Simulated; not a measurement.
# K2NiO2, HSE06: a self-consistent calculation at fixed positions

Program: an electronic-structure code (development build), plane waves with its own PAW datasets. The cell matches entry 1530497 of the Crystallography Open Database, at 0.990 times its volume per atom.

## Input

Lengths are in Å, energies in eV and positions fractional. Keys for the starting density, mixing and convergence are left out.

```yaml
crystal:
  lattice:
    - [0.0, 3.939623, 0.0]
    - [3.939623, 0.0, 0.0]
    - [1.969811, 1.969811, -6.397801]
  atoms:
    - { symbol: K, position: [0.6574, 0.6574, 0.6852], spin: 0.0 }
    - { symbol: K, position: [0.3426, 0.3426, 0.3148], spin: 0.0 }
    - { symbol: Ni, position: [0.0, 0.0, 0.0], spin: 2.0 }
    - { symbol: O, position: [0.8686, 0.8686, 0.2628], spin: 0.0 }
    - { symbol: O, position: [0.1314, 0.1314, 0.7372], spin: 0.0 }
kpoints:
  mp_grid: { grid: [3, 3, 2], shift: [0, 0, 0] }
magnetization:
  spin_polarized: true
scf:
  occupations: { method: gaussian, width: 0.0279 }
hamiltonian:
  pseudopotentials: { kind: paw }
  xc: hse06
basis:
  ecutwfc: 420
```

## Result

The hybrid ran on the mesh above. Its free energy and density were then corrected to a 5×5×3 mesh, by adding the change that a PBE run showed between the two meshes.

- Free energy: -10050.9370 eV per cell, -2010.1874 eV per atom (its zero depends on the PAW datasets)
- Valence electrons: 48
- k-points at the start of the run: 8
- Spin: collinear
- Total spin moment of the cell: about 2.0 μB

Electrons near each atom are the smooth valence density's integral over a sphere (radii in Å: K 1.40, Ni 1.38, O 0.95). The spheres may overlap, only waves up to 11 Å⁻¹ are summed, and the values aren't ionic charges. The spin moments are the program's own, from other spheres that don't overlap.

| Atom | Electrons | Spin moment, μB |
|---|---|---|
| K 1 | 7.85 | 0.00 |
| K 2 | 7.85 | 0.00 |
| Ni 3 | 18.68 | 1.41 |
| O 4 | 5.70 | 0.25 |
| O 5 | 5.70 | 0.25 |

Long-wave Fourier components of the smooth valence density, as its integral over the cell times exp(-iG·r), in electrons:

| h k l | d, Å | Re | Im |
|---|---|---|---|
| 0 0 1 | 6.398 | 9.69 | 0.00 |
| 0 1 0 | 3.765 | 15.1 | 0.00 |
| 0 1 1 | 3.765 | 15.1 | 0.00 |
| 1 0 0 | 3.765 | 15.1 | 0.00 |
| 1 0 1 | 3.765 | 15.1 | 0.00 |
| 0 0 2 | 3.199 | -3.00 | 0.00 |
| 0 1 2 | 2.894 | 15.9 | 0.00 |
| 0 1 -1 | 2.894 | 15.9 | 0.00 |
| 1 0 2 | 2.894 | 15.9 | 0.00 |
| 1 0 -1 | 2.894 | 15.9 | 0.00 |
| 1 1 1 | 2.786 | 30.9 | 0.00 |
| 1 -1 0 | 2.786 | 30.9 | 0.00 |
| 1 1 0 | 2.554 | 8.20 | 0.00 |
| 1 1 2 | 2.554 | 8.20 | 0.00 |

This state isn't known to be the ground state.
